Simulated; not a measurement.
# Cu2O2Cl4, PBE +U: a self-consistent calculation at fixed positions

Program: an electronic-structure code (development build), plane waves with its own PAW datasets. The cell is a known structure type with other elements put in, then strained and with its atoms displaced. It was generated, and needn't be a real material.

## Input

Lengths are in Å, energies in eV and positions fractional. Keys for the starting density, mixing and convergence are left out.

```yaml
crystal:
  lattice:
    - [3.720538, 0.00506, -0.010992]
    - [-1.855887, 3.216981, 0.011838]
    - [-0.038871, 0.025893, 13.031927]
  atoms:
    - { symbol: Cu, position: [0.327621, 0.713635, 0.260313], spin: 2.0 }
    - { symbol: Cu, position: [0.61503, 0.295964, 0.748933], spin: -2.0 }
    - { symbol: O, position: [0.998741, 0.99158, 0.995849] }
    - { symbol: O, position: [0.977751, 0.988608, 0.500053] }
    - { symbol: Cl, position: [0.327778, 0.656161, 0.08722] }
    - { symbol: Cl, position: [0.65238, 0.314657, 0.587016] }
    - { symbol: Cl, position: [0.34241, 0.67338, 0.411905] }
    - { symbol: Cl, position: [0.683509, 0.344257, 0.909238] }
kpoints:
  mp_grid: { grid: [6, 6, 2], shift: [0.0, 0.0, 0.0] }
magnetization:
  spin_polarized: true
scf:
  occupations: { method: fermi_dirac, width: 0.0329 }
  lower_state_search: "off"
hamiltonian:
  pseudopotentials: { kind: paw }
  xc: pbe
  hubbard:
    projectors: all-electron-ortho-atomic
    sites:
      - { species: Cu, l: d, u_eff: 5.32 }
      - { species: O, l: p, u_eff: 0.0 }
    v: [{ species: [Cu, O], l: [d, p], v: 0.21, r_cut: 4.476 }]
basis:
  ecutwfc: 420
```

## Result

- Free energy: -18692.1273 eV per cell, -2336.5159 eV per atom (its zero depends on the PAW datasets)
- Valence electrons: 78
- Spin: collinear
- Total spin moment of the cell: about 0.0 μB

Electrons near each atom are the smooth valence density's integral over a sphere (radii in Å: Cu 1.40, O 0.95, Cl 1.28). The spheres may overlap, only waves up to 11 Å⁻¹ are summed, and the values aren't ionic charges. The spin moments are the program's own, from other spheres that don't overlap.

| Atom | Electrons | Spin moment, μB |
|---|---|---|
| Cu 1 | 18.71 | 0.03 |
| Cu 2 | 18.68 | 0.00 |
| O 3 | 5.13 | -1.74 |
| O 4 | 5.15 | 1.72 |
| Cl 5 | 6.09 | -0.39 |
| Cl 6 | 6.16 | 0.36 |
| Cl 7 | 6.29 | 0.31 |
| Cl 8 | 6.17 | -0.34 |

Long-wave Fourier components of the smooth valence density, as its integral over the cell times exp(-iG·r), in electrons:

| h k l | d, Å | Re | Im |
|---|---|---|---|
| 0 0 1 | 13.032 | -1.39 | 0.28 |
| 0 0 2 | 6.516 | -13.5 | 2.49 |
| 0 0 3 | 4.344 | 3.24 | 0.04 |
| 0 0 4 | 3.258 | 28.9 | -3.32 |
| 1 0 0 | 3.225 | -17.0 | -2.65 |
| 0 1 0 | 3.220 | -6.31 | 0.65 |
| 1 -1 0 | 3.218 | -16.4 | -3.45 |
| 1 0 -1 | 3.133 | 30.9 | 4.34 |
| 1 -1 -1 | 3.129 | -29.1 | -5.75 |
| 1 0 1 | 3.128 | -28.2 | -3.67 |
| 0 1 1 | 3.128 | 34.8 | -1.44 |
| 0 1 -1 | 3.123 | -35.8 | -0.12 |
| 1 -1 1 | 3.119 | 30.6 | 3.88 |
| 1 0 -2 | 2.894 | 21.4 | 3.88 |

This state isn't known to be the ground state.
